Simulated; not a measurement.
# Ce2B4Ru4, PBE: a self-consistent calculation at fixed positions

Program: an electronic-structure code (development build), plane waves with its own PAW datasets. The cell is strained, with displaced atoms. It was generated, and needn't be a real material.

## Input

Lengths are in Å, energies in eV and positions fractional. Keys for the starting density, mixing and convergence are left out.

```yaml
crystal:
  lattice:
    - [-3.458621, 4.680312, 0.07167]
    - [3.42467, 0.055025, 5.240445]
    - [3.302099, 4.568224, 0.129]
  atoms:
    - { symbol: Ce, position: [0.2701, 0.498673, 0.243914] }
    - { symbol: B, position: [0.587707, 0.492211, 0.584098] }
    - { symbol: B, position: [0.936432, 0.508984, 0.910575] }
    - { symbol: B, position: [0.304655, 0.980471, 0.318999] }
    - { symbol: B, position: [0.682862, 0.986487, 0.674661] }
    - { symbol: Ce, position: [0.997425, 0.001425, 0.991362] }
    - { symbol: Ru, position: [0.871702, 0.753556, 0.61942] }
    - { symbol: Ru, position: [0.614603, 0.234138, 0.867706] }
    - { symbol: Ru, position: [0.356926, 0.727798, 0.632013] }
    - { symbol: Ru, position: [0.639574, 0.294336, 0.330729] }
kpoints:
  mp_grid: { grid: [4, 4, 4], shift: [0.0, 0.5, 0.5] }
magnetization:
  spin_polarized: false
scf:
  occupations: { method: fermi_dirac }
  lower_state_search: "off"
hamiltonian:
  pseudopotentials: { kind: paw }
  xc: pbe
basis:
  ecutwfc: 420
```

## Result

- Free energy: -37293.4775 eV per cell, -3729.3478 eV per atom (its zero depends on the PAW datasets)
- Energy extrapolated to zero smearing: -37293.2767 eV per cell
- Valence electrons: 100
- k-points at the start of the run: 32
- Spin: not polarised

Electrons near each atom are the smooth valence density's integral over a sphere (radii in Å: Ce 1.40, B 1.15, Ru 1.40). The spheres may overlap, only waves up to 11 Å⁻¹ are summed, and the values aren't ionic charges.

| Atom | Electrons |
|---|---|
| Ce 1 | 9.28 |
| B 2 | 3.19 |
| B 3 | 3.11 |
| B 4 | 2.87 |
| B 5 | 2.80 |
| Ce 6 | 9.25 |
| Ru 7 | 15.57 |
| Ru 8 | 15.49 |
| Ru 9 | 15.37 |
| Ru 10 | 15.31 |

Long-wave Fourier components of the smooth valence density, as its integral over the cell times exp(-iG·r), in electrons:

| h k l | d, Å | Re | Im |
|---|---|---|---|
| 0 1 0 | 5.207 | -3.96 | 0.81 |
| 1 0 0 | 4.917 | -11.8 | 12.1 |
| 1 -1 0 | 4.872 | -9.10 | -13.1 |
| 0 1 1 | 4.850 | -10.4 | -12.0 |
| 0 0 1 | 4.696 | -9.58 | 11.4 |
| 1 0 1 | 4.619 | -0.77 | 2.05 |
| 1 1 1 | 3.533 | 1.88 | -0.84 |
| 1 -1 1 | 3.383 | 0.78 | -1.11 |
| 1 -1 -1 | 3.378 | 0.05 | 0.82 |
| 0 2 1 | 2.969 | 21.9 | -18.8 |
| 1 1 0 | 2.957 | 19.7 | 16.7 |
| 1 -2 0 | 2.928 | 18.9 | -14.6 |
| 0 1 -1 | 2.864 | 19.5 | -20.0 |
| 1 -2 -1 | 2.858 | 8.50 | -1.49 |

This state isn't known to be the ground state.
